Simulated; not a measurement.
# Fe2O6Bi2, r2SCAN: a self-consistent calculation at fixed positions

Program: an electronic-structure code (development build), plane waves with its own PAW datasets. The cell matches entry 1531017 of the Crystallography Open Database, at 1.043 times its volume per atom.

## Input

Lengths are in Å, energies in eV and positions fractional. Keys for the starting density, mixing and convergence are left out.

```yaml
crystal:
  lattice:
    - [4.035605, 4.00752524, 0.0]
    - [3.97964831, -4.00752524, 0.0]
    - [0.02797834, 0.02778567, 4.00743398]
  atoms:
    - { symbol: Fe, position: [0.0, 0.5, 0.5] }
    - { symbol: Fe, position: [0.5, 0.0, 0.5] }
    - { symbol: O, position: [0.25, 0.75, 0.5] }
    - { symbol: O, position: [0.75, 0.25, 0.5] }
    - { symbol: O, position: [0.25, 0.25, 0.5] }
    - { symbol: O, position: [0.75, 0.75, 0.5] }
    - { symbol: O, position: [0.0, 0.5, 0.0] }
    - { symbol: O, position: [0.5, 0.0, 0.0] }
    - { symbol: Bi, position: [0.0, 0.0, 0.0] }
    - { symbol: Bi, position: [0.5, 0.5, 0.0] }
kpoints:
  mp_grid: { grid: [3, 3, 5], shift: [0.5, 0.5, 0.5] }
magnetization:
  spin_polarized: true
scf:
  occupations: { method: fermi_dirac }
hamiltonian:
  pseudopotentials: { kind: paw }
  xc: r2scan
basis:
  ecutwfc: 500
```

## Result

- Free energy: -37201.7554 eV per cell, -3720.1755 eV per atom (its zero depends on the PAW datasets)
- Energy extrapolated to zero smearing: -37201.7418 eV per cell
- Valence electrons: 98
- k-points at the start of the run: 23 (the crystal's symmetry wasn't imposed)
- Spin: collinear
- Total spin moment of the cell: about 0.0 μB

Electrons near each atom are the smooth valence density's integral over a sphere (radii in Å: Fe 1.40, O 0.95, Bi 1.40). The spheres may overlap, only waves up to 11 Å⁻¹ are summed, and the values aren't ionic charges. The spin moments are the program's own, from other spheres that don't overlap.

| Atom | Electrons | Spin moment, μB |
|---|---|---|
| Fe 1 | 15.89 | -3.85 |
| Fe 2 | 15.89 | 3.85 |
| O 3 | 5.65 | 0.00 |
| O 4 | 5.65 | 0.00 |
| O 5 | 5.65 | 0.00 |
| O 6 | 5.65 | 0.00 |
| O 7 | 5.66 | -0.17 |
| O 8 | 5.66 | 0.17 |
| Bi 9 | 12.26 | 0.00 |
| Bi 10 | 12.26 | 0.00 |

Long-wave Fourier components of the smooth valence density, as the integral over the cell of the density times exp(-iG·r), in electrons:

| h k l | d, Å | Re | Im |
|---|---|---|---|
| 0 0 1 | 4.007 | -16.1 | 0.00 |
| 1 1 0 | 4.007 | -16.1 | 0.00 |
| 1 -1 0 | 4.007 | -16.1 | 0.00 |
| 1 1 1 | 2.844 | 27.6 | 0.00 |
| 1 -1 1 | 2.844 | 27.6 | 0.00 |
| 2 0 0 | 2.844 | 27.6 | 0.00 |
| 1 1 -1 | 2.824 | 27.5 | 0.00 |
| 0 2 0 | 2.824 | 27.5 | 0.00 |
| 1 -1 -1 | 2.824 | 27.5 | 0.00 |
| 2 0 1 | 2.330 | 14.4 | 0.00 |
| 0 2 -1 | 2.308 | 14.1 | 0.00 |
| 2 0 -1 | 2.308 | 14.1 | 0.00 |
| 0 2 1 | 2.308 | 14.1 | 0.00 |
| 0 0 2 | 2.004 | 43.9 | 0.00 |

This state isn't known to be the ground state.
